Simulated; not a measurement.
# O6CaBa2W, a composed functional: a self-consistent calculation at fixed positions

Program: an electronic-structure code (development build), plane waves with its own PAW datasets. The cell is a slab in vacuum. It was generated, and needn't be a real material.

## Input

Lengths are in Å, energies in eV and positions fractional. Keys for the starting density, mixing and convergence are left out.

```yaml
crystal:
  lattice:
    - [5.79973, 0.0, 0.0]
    - [-0.175904, -5.924163, 0.0]
    - [0.0, 0.0, 19.40055478]
  atoms:
    - { symbol: O, position: [0.6541, 0.417572, 0.5548451] }
    - { symbol: O, position: [0.57732, 0.915411, 0.5618682] }
    - { symbol: O, position: [0.087187, 0.855466, 0.55673701] }
    - { symbol: O, position: [0.159554, 0.372922, 0.55007895] }
    - { symbol: Ca, position: [0.873971, 0.12216, 0.55186476] }
    - { symbol: Ba, position: [0.884337, 0.619673, 0.44381421] }
    - { symbol: Ba, position: [0.384088, 0.130564, 0.45122303] }
    - { symbol: W, position: [0.376168, 0.627937, 0.54546495] }
    - { symbol: O, position: [0.390776, 0.609115, 0.45689944] }
    - { symbol: O, position: [0.882581, 0.107137, 0.4381318] }
kpoints:
  mp_grid: { grid: [3, 3, 1], shift: [0.5, 0.0, 0.0] }
magnetization:
  spin_polarized: true
scf:
  occupations: { method: fermi_dirac }
hamiltonian:
  pseudopotentials: { kind: paw }
  xc: { exchange: r2scan, correlation: pbe }
efield:
  axis: 3
  dipole_correction: true
basis:
  ecutwfc: 500
```

## Result

- Free energy: -27563.7500 eV per cell, -2756.3750 eV per atom (its zero depends on the PAW datasets)
- Energy extrapolated to zero smearing: -27563.7500 eV per cell
- Valence electrons: 80
- k-points at the start of the run: 5
- Spin: collinear, with every site's spin moment under 0.01 μB

Electrons near each atom are the smooth valence density's integral over a sphere (radii in Å: O 0.95, Ca 1.40, Ba 1.40, W 1.40). The spheres may overlap, only waves up to 11 Å⁻¹ are summed, and the values aren't ionic charges.

| Atom | Electrons |
|---|---|
| O 1 | 5.64 |
| O 2 | 5.67 |
| O 3 | 5.64 |
| O 4 | 5.72 |
| Ca 5 | 9.04 |
| Ba 6 | 7.34 |
| Ba 7 | 7.35 |
| W 8 | 12.96 |
| O 9 | 5.88 |
| O 10 | 5.58 |

Long-wave Fourier components of the smooth valence density, as the integral over the cell of the density times exp(-iG·r), in electrons:

| h k l | d, Å | Re | Im |
|---|---|---|---|
| 0 0 1 | 19.401 | -74.6 | 5.27 |
| 0 0 2 | 9.700 | 59.6 | -10.0 |
| 0 0 3 | 6.467 | -38.6 | 13.7 |
| 0 1 0 | 5.924 | -2.28 | 2.34 |
| 1 0 0 | 5.797 | -2.40 | -1.89 |
| 0 1 1 | 5.666 | 1.18 | -2.66 |
| 0 1 -1 | 5.666 | 3.79 | -1.84 |
| 1 0 1 | 5.554 | 3.54 | 0.65 |
| 1 0 -1 | 5.554 | 1.46 | 3.67 |
| 0 1 2 | 5.056 | -0.73 | 2.79 |
| 0 1 -2 | 5.056 | -5.24 | 1.23 |
| 1 0 2 | 4.976 | -4.53 | -0.36 |
| 1 0 -2 | 4.976 | -0.95 | -5.38 |
| 0 0 4 | 4.850 | 15.8 | -15.8 |

This state isn't known to be the ground state.
